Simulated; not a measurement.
# CsEuCl3, PBE: a self-consistent calculation at fixed positions

Program: an electronic-structure code (development build), plane waves with its own PAW datasets. The cell matches entry 2101581 of the Crystallography Open Database, at 0.990 times its volume per atom.

## Input

Lengths are in Å, energies in eV and positions fractional. Keys for the starting density, mixing and convergence are left out.

```yaml
crystal:
  lattice:
    - [5.568877, 0.0, 0.0]
    - [0.0, 5.568877, 0.0]
    - [0.0, 0.0, 5.59977]
  atoms:
    - { symbol: Cs, position: [0.0, 0.0, 0.0] }
    - { symbol: Eu, position: [0.5, 0.5, 0.512] }
    - { symbol: Cl, position: [0.5, 0.5, 0.974] }
    - { symbol: Cl, position: [0.0, 0.5, 0.5] }
    - { symbol: Cl, position: [0.5, 0.0, 0.5] }
kpoints:
  mp_grid: { grid: [3, 3, 3], shift: [0.5, 0.5, 0.0] }
magnetization:
  spin_polarized: false
scf:
  occupations: { method: fermi_dirac }
  lower_state_search: "off"
hamiltonian:
  pseudopotentials: { kind: paw }
  xc: pbe
basis:
  ecutwfc: 420
```

## Result

- Free energy: -17679.7731 eV per cell, -3535.9546 eV per atom (its zero depends on the PAW datasets)
- Energy extrapolated to zero smearing: -17679.3025 eV per cell
- Valence electrons: 47
- k-points at the start of the run: 6
- Spin: not polarised

Electrons near each atom are the smooth valence density's integral over a sphere (radii in Å: Cs 1.40, Eu 1.40, Cl 1.28). The spheres may overlap, only waves up to 11 Å⁻¹ are summed, and the values aren't ionic charges.

| Atom | Electrons |
|---|---|
| Cs 1 | 6.67 |
| Eu 2 | 14.86 |
| Cl 3 | 6.26 |
| Cl 4 | 6.25 |
| Cl 5 | 6.25 |

Long-wave Fourier components of the smooth valence density, as its integral over the cell times exp(-iG·r), in electrons:

| h k l | d, Å | Re | Im |
|---|---|---|---|
| 0 0 1 | 5.600 | -13.6 | 2.02 |
| 0 1 0 | 5.569 | -13.5 | 0.00 |
| 1 0 0 | 5.569 | -13.5 | 0.00 |
| 0 1 1 | 3.949 | 11.7 | -1.70 |
| 0 1 -1 | 3.949 | 11.7 | 1.70 |
| 1 0 1 | 3.949 | 11.7 | -1.70 |
| 1 0 -1 | 3.949 | 11.7 | 1.70 |
| 1 1 0 | 3.938 | 11.6 | 0.00 |
| 1 -1 0 | 3.938 | 11.6 | 0.00 |
| 1 1 1 | 3.221 | 4.76 | 1.43 |
| 1 1 -1 | 3.221 | 4.76 | -1.43 |
| 1 -1 1 | 3.221 | 4.76 | 1.43 |
| 1 -1 -1 | 3.221 | 4.76 | -1.43 |
| 0 0 2 | 2.800 | 21.0 | -0.32 |

This state isn't known to be the ground state.
